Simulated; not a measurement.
# SrAu2Ge2, r2SCAN: a self-consistent calculation at fixed positions

Program: an electronic-structure code (development build), plane waves with its own PAW datasets. The cell is a known structure type with other elements put in, at an estimated volume. It was generated, and needn't be a real material.

## Input

Lengths are in Å, energies in eV and positions fractional. Keys for the starting density, mixing and convergence are left out.

```yaml
crystal:
  lattice:
    - [0.0, 4.475485, 0.0]
    - [4.475485, 0.0, 0.0]
    - [2.237742, 2.237742, -5.167518]
  atoms:
    - { symbol: Sr, position: [0.0, 0.0, 0.0] }
    - { symbol: Au, position: [0.75, 0.25, 0.5] }
    - { symbol: Au, position: [0.25, 0.75, 0.5] }
    - { symbol: Ge, position: [0.379, 0.379, 0.242] }
    - { symbol: Ge, position: [0.621, 0.621, 0.758] }
kpoints:
  mp_grid: { grid: [5, 5, 4], shift: [0.5, 0.5, 0.5] }
magnetization:
  spin_polarized: false
scf:
  occupations: { method: fermi_dirac, width: 0.098 }
  lower_state_search: "off"
hamiltonian:
  pseudopotentials: { kind: paw }
  xc: r2scan
basis:
  ecutwfc: 500
```

## Result

- Free energy: -38490.5006 eV per cell, -7698.1001 eV per atom (its zero depends on the PAW datasets)
- Energy extrapolated to zero smearing: -38490.4764 eV per cell
- Valence electrons: 76
- k-points at the start of the run: 30
- Spin: not polarised

Electrons near each atom are the smooth valence density's integral over a sphere (radii in Å: Sr 1.40, Au 1.40, Ge 1.40). The spheres may overlap, only waves up to 11 Å⁻¹ are summed, and the values aren't ionic charges.

| Atom | Electrons |
|---|---|
| Sr 1 | 7.97 |
| Au 2 | 18.04 |
| Au 3 | 18.04 |
| Ge 4 | 13.14 |
| Ge 5 | 13.14 |

Long-wave Fourier components of the smooth valence density, as its integral over the cell times exp(-iG·r), in electrons:

| h k l | d, Å | Re | Im |
|---|---|---|---|
| 0 0 1 | 5.168 | -23.5 | 0.00 |
| 0 1 1 | 4.107 | -10.0 | 0.00 |
| 1 0 1 | 4.107 | -10.0 | 0.00 |
| 0 1 0 | 4.107 | -10.0 | 0.00 |
| 1 0 0 | 4.107 | -10.0 | 0.00 |
| 1 1 1 | 3.165 | 0.22 | 0.00 |
| 1 -1 0 | 3.165 | 0.20 | 0.00 |
| 0 1 2 | 2.730 | 15.9 | 0.00 |
| 0 1 -1 | 2.730 | 15.9 | 0.00 |
| 1 0 2 | 2.730 | 15.9 | 0.00 |
| 1 0 -1 | 2.730 | 15.9 | 0.00 |
| 1 1 0 | 2.699 | 26.1 | 0.00 |
| 1 1 2 | 2.699 | 26.1 | 0.00 |
| 1 -1 1 | 2.699 | 26.1 | 0.00 |

This state isn't known to be the ground state.
